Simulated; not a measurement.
# Au2CuAs2S4, a composed functional: a self-consistent calculation at fixed positions

Program: an electronic-structure code (development build), plane waves with its own PAW datasets. The cell is a crystal's, with a point defect. It was generated, and needn't be a real material.

## Input

Lengths are in Å, energies in eV and positions fractional. Keys for the starting density, mixing and convergence are left out.

```yaml
crystal:
  lattice:
    - [3.745242, -0.106311, 0.015617]
    - [2.097301, -7.962731, -0.146102]
    - [-0.024331, -0.113465, -6.080187]
  atoms:
    - { symbol: Au, position: [0.238448, 0.632251, 0.733488] }
    - { symbol: Au, position: [0.871978, 0.35503, 0.246323] }
    - { symbol: Cu, position: [0.493368, 0.095693, 0.754299] }
    - { symbol: As, position: [0.276211, 0.540122, 0.129364] }
    - { symbol: As, position: [0.838584, 0.46123, 0.636916] }
    - { symbol: S, position: [0.465734, 0.168539, 0.362466] }
    - { symbol: S, position: [0.635158, 0.845535, 0.853937] }
    - { symbol: S, position: [0.187246, 0.772303, 0.354536] }
    - { symbol: S, position: [0.942939, 0.235467, 0.859042] }
kpoints:
  mp_grid: { grid: [5, 3, 3], shift: [0.5, 0.5, 0.0] }
magnetization:
  spin_polarized: false
scf:
  occupations: { method: methfessel_paxton, width: 0.0548 }
  lower_state_search: "off"
hamiltonian:
  pseudopotentials: { kind: paw }
  xc:
    exchange: { pbe: { weight: 1.0, kappa: 1.256, mu: 0.2052 } }
    correlation: { pbe: { weight: 1.0, beta: 0.0409 } }
basis:
  ecutwfc: 420
```

## Result

- Free energy: -46281.4737 eV per cell, -5142.3860 eV per atom (its zero depends on the PAW datasets)
- Energy extrapolated to zero smearing: -46281.4736 eV per cell
- Valence electrons: 111
- k-points at the start of the run: 23
- Spin: not polarised

Electrons near each atom are the smooth valence density's integral over a sphere (radii in Å: Au 1.40, Cu 1.40, As 1.40, S 1.32). The spheres may overlap, only waves up to 11 Å⁻¹ are summed, and the values aren't ionic charges.

| Atom | Electrons |
|---|---|
| Au 1 | 18.10 |
| Au 2 | 18.12 |
| Cu 3 | 18.99 |
| As 4 | 14.23 |
| As 5 | 14.39 |
| S 6 | 5.28 |
| S 7 | 5.37 |
| S 8 | 5.15 |
| S 9 | 5.53 |

Long-wave Fourier components of the smooth valence density, as its integral over the cell times exp(-iG·r), in electrons:

| h k l | d, Å | Re | Im |
|---|---|---|---|
| 0 1 0 | 7.896 | -27.7 | -11.2 |
| 0 0 1 | 6.077 | -0.52 | 17.9 |
| 0 1 1 | 4.908 | -7.66 | 14.5 |
| 0 1 -1 | 4.729 | 9.15 | -11.0 |
| 0 2 0 | 3.948 | 10.9 | -14.8 |
| 1 1 0 | 3.687 | -2.09 | 4.31 |
| 1 0 0 | 3.594 | -2.62 | -5.83 |
| 0 2 1 | 3.370 | 29.3 | 5.23 |
| 0 2 -1 | 3.254 | -27.2 | -11.1 |
| 1 1 -1 | 3.153 | 12.5 | 21.7 |
| 1 1 1 | 3.151 | -7.60 | -5.08 |
| 1 2 0 | 3.135 | -37.2 | 23.3 |
| 1 0 -1 | 3.119 | -5.90 | 7.72 |
| 1 0 1 | 3.069 | -0.76 | -22.4 |

This state isn't known to be the ground state.
